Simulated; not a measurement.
# Er3Ge3Rh3, LDA: a self-consistent calculation at fixed positions

Program: an electronic-structure code (development build), plane waves with its own PAW datasets. The cell is a known structure type with other elements put in, at an estimated volume. It was generated, and needn't be a real material.

## Input

Lengths are in Å, energies in eV and positions fractional. Keys for the starting density, mixing and convergence are left out.

```yaml
crystal:
  lattice:
    - [7.075895, 0.0, 0.0]
    - [-3.537948, 6.127909, 0.0]
    - [0.0, 0.0, 3.638951]
  atoms:
    - { symbol: Er, position: [0.585, 0.0, 0.5] }
    - { symbol: Er, position: [0.415, 0.415, 0.5] }
    - { symbol: Er, position: [0.0, 0.585, 0.5] }
    - { symbol: Ge, position: [0.245, 0.0, 0.0] }
    - { symbol: Ge, position: [0.755, 0.755, 0.0] }
    - { symbol: Ge, position: [0.0, 0.245, 0.0] }
    - { symbol: Rh, position: [0.0, 0.0, 0.5] }
    - { symbol: Rh, position: [0.3333, 0.6667, 0.0] }
    - { symbol: Rh, position: [0.6667, 0.3333, 0.0] }
kpoints:
  mp_grid: { grid: [3, 3, 5], shift: [0.0, 0.0, 0.5] }
magnetization:
  spin_polarized: false
scf:
  occupations: { method: gaussian, width: 0.0144 }
  lower_state_search: "off"
hamiltonian:
  pseudopotentials: { kind: paw }
  xc: lda
basis:
  ecutwfc: 420
```

## Result

- Free energy: -67075.3617 eV per cell, -7452.8180 eV per atom (its zero depends on the PAW datasets)
- Energy extrapolated to zero smearing: -67075.3574 eV per cell
- Valence electrons: 159
- k-points at the start of the run: 12
- Spin: not polarised

Electrons near each atom are the smooth valence density's integral over a sphere (radii in Å: Er 1.40, Ge 1.40, Rh 1.40). The spheres may overlap, only waves up to 11 Å⁻¹ are summed, and the values aren't ionic charges.

| Atom | Electrons |
|---|---|
| Er 1 | 20.27 |
| Er 2 | 20.27 |
| Er 3 | 20.27 |
| Ge 4 | 13.19 |
| Ge 5 | 13.19 |
| Ge 6 | 13.19 |
| Rh 7 | 16.64 |
| Rh 8 | 16.39 |
| Rh 9 | 16.39 |

Long-wave Fourier components of the smooth valence density, as the integral over the cell of the density times exp(-iG·r), in electrons:

| h k l | d, Å | Re | Im |
|---|---|---|---|
| 1 0 0 | 6.128 | -0.74 | 0.00 |
| 0 1 0 | 6.128 | -0.74 | 0.00 |
| 1 -1 0 | 6.128 | -0.76 | 0.00 |
| 0 0 1 | 3.639 | -4.42 | 0.00 |
| 1 1 0 | 3.538 | 6.61 | 10.0 |
| 1 -2 0 | 3.538 | 6.61 | 10.0 |
| 2 -1 0 | 3.538 | 6.61 | -10.0 |
| 0 1 1 | 3.129 | -0.97 | 0.00 |
| 0 1 -1 | 3.129 | -0.97 | 0.00 |
| 1 0 1 | 3.129 | -0.97 | 0.00 |
| 1 0 -1 | 3.129 | -0.97 | 0.00 |
| 1 -1 1 | 3.129 | -0.98 | 0.00 |
| 1 -1 -1 | 3.129 | -0.98 | 0.00 |
| 2 0 0 | 3.064 | 19.2 | 0.00 |

This state isn't known to be the ground state. Spin polarisation was switched off, and a magnetic state may lie much lower.
